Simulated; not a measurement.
# Sn2Te6Fe2, r2SCAN +U: a self-consistent calculation at fixed positions

Program: an electronic-structure code (development build), plane waves with its own PAW datasets. The cell is a known structure type with other elements put in, at an estimated volume. It was generated, and needn't be a real material.

## Input

Lengths are in Å, energies in eV and positions fractional. Keys for the starting density, mixing and convergence are left out.

```yaml
crystal:
  lattice:
    - [7.51052226, 0.0, 0.0]
    - [0.0, 3.67566408, 0.0]
    - [-3.31662492, 0.0, 9.54551153]
  atoms:
    - { symbol: Sn, position: [0.3339, 0.3443, 0.30055] }
    - { symbol: Sn, position: [0.6661, 0.8443, 0.69945] }
    - { symbol: Te, position: [0.9392, 0.362, 0.1864] }
    - { symbol: Te, position: [0.0608, 0.862, 0.8136] }
    - { symbol: Te, position: [0.4835, 0.863, 0.1588] }
    - { symbol: Te, position: [0.5165, 0.363, 0.8412] }
    - { symbol: Te, position: [0.7177, 0.367, 0.497] }
    - { symbol: Te, position: [0.2823, 0.867, 0.503] }
    - { symbol: Fe, position: [0.1151, 0.863, 0.0891] }
    - { symbol: Fe, position: [0.8849, 0.363, 0.9109] }
kpoints:
  mp_grid: { grid: [3, 5, 2], shift: [0.0, 0.5, 0.0] }
magnetization:
  spin_polarized: false
scf:
  occupations: { method: gaussian, width: 0.0442 }
  lower_state_search: "off"
hamiltonian:
  pseudopotentials: { kind: paw }
  xc: r2scan
  hubbard:
    projectors: all-electron-ortho-atomic
    sites: [{ species: Fe, l: d, u_eff: 3.55 }]
basis:
  ecutwfc: 500
```

## Result

- Free energy: -63007.8475 eV per cell, -6300.7847 eV per atom (its zero depends on the PAW datasets)
- Energy extrapolated to zero smearing: -63007.8449 eV per cell
- Valence electrons: 156
- k-points at the start of the run: 12
- Spin: not polarised

Electrons near each atom are the smooth valence density's integral over a sphere (radii in Å: Sn 1.40, Te 1.40, Fe 1.40). The spheres may overlap, only waves up to 11 Å⁻¹ are summed, and the values aren't ionic charges.

| Atom | Electrons |
|---|---|
| Sn 1 | 12.35 |
| Sn 2 | 12.35 |
| Te 3 | 14.17 |
| Te 4 | 14.17 |
| Te 5 | 14.19 |
| Te 6 | 14.19 |
| Te 7 | 14.15 |
| Te 8 | 14.15 |
| Fe 9 | 15.61 |
| Fe 10 | 15.61 |

Eigenvalues of the Hubbard occupation matrices (for one spin):

- Fe 9 3d: 0.31 0.33 0.92 0.94 0.96
- Fe 10 3d: 0.31 0.33 0.92 0.94 0.96

Long-wave Fourier components of the smooth valence density, as its integral over the cell times exp(-iG·r), in electrons:

| h k l | d, Å | Re | Im |
|---|---|---|---|
| 0 0 1 | 9.546 | 15.8 | 0.00 |
| 1 0 0 | 7.095 | 2.21 | 0.00 |
| 1 0 -1 | 6.876 | 46.2 | 0.00 |
| 1 0 1 | 4.967 | 0.77 | 0.00 |
| 0 0 2 | 4.773 | -8.08 | 0.00 |
| 1 0 -2 | 4.747 | 8.76 | 0.00 |
| 2 0 -1 | 3.751 | 23.8 | 0.00 |
| 2 0 0 | 3.547 | 10.8 | 0.00 |
| 1 0 2 | 3.468 | 3.63 | 0.00 |
| 2 0 -2 | 3.438 | -13.0 | 0.00 |
| 0 1 1 | 3.430 | -5.90 | 2.27 |
| 0 1 -1 | 3.430 | 5.90 | -2.27 |
| 1 0 -3 | 3.341 | 6.37 | 0.00 |
| 1 1 0 | 3.264 | 21.5 | -21.4 |

A later search on this cell and these settings reached a state 21 meV per atom lower, so the state above isn't the ground state.
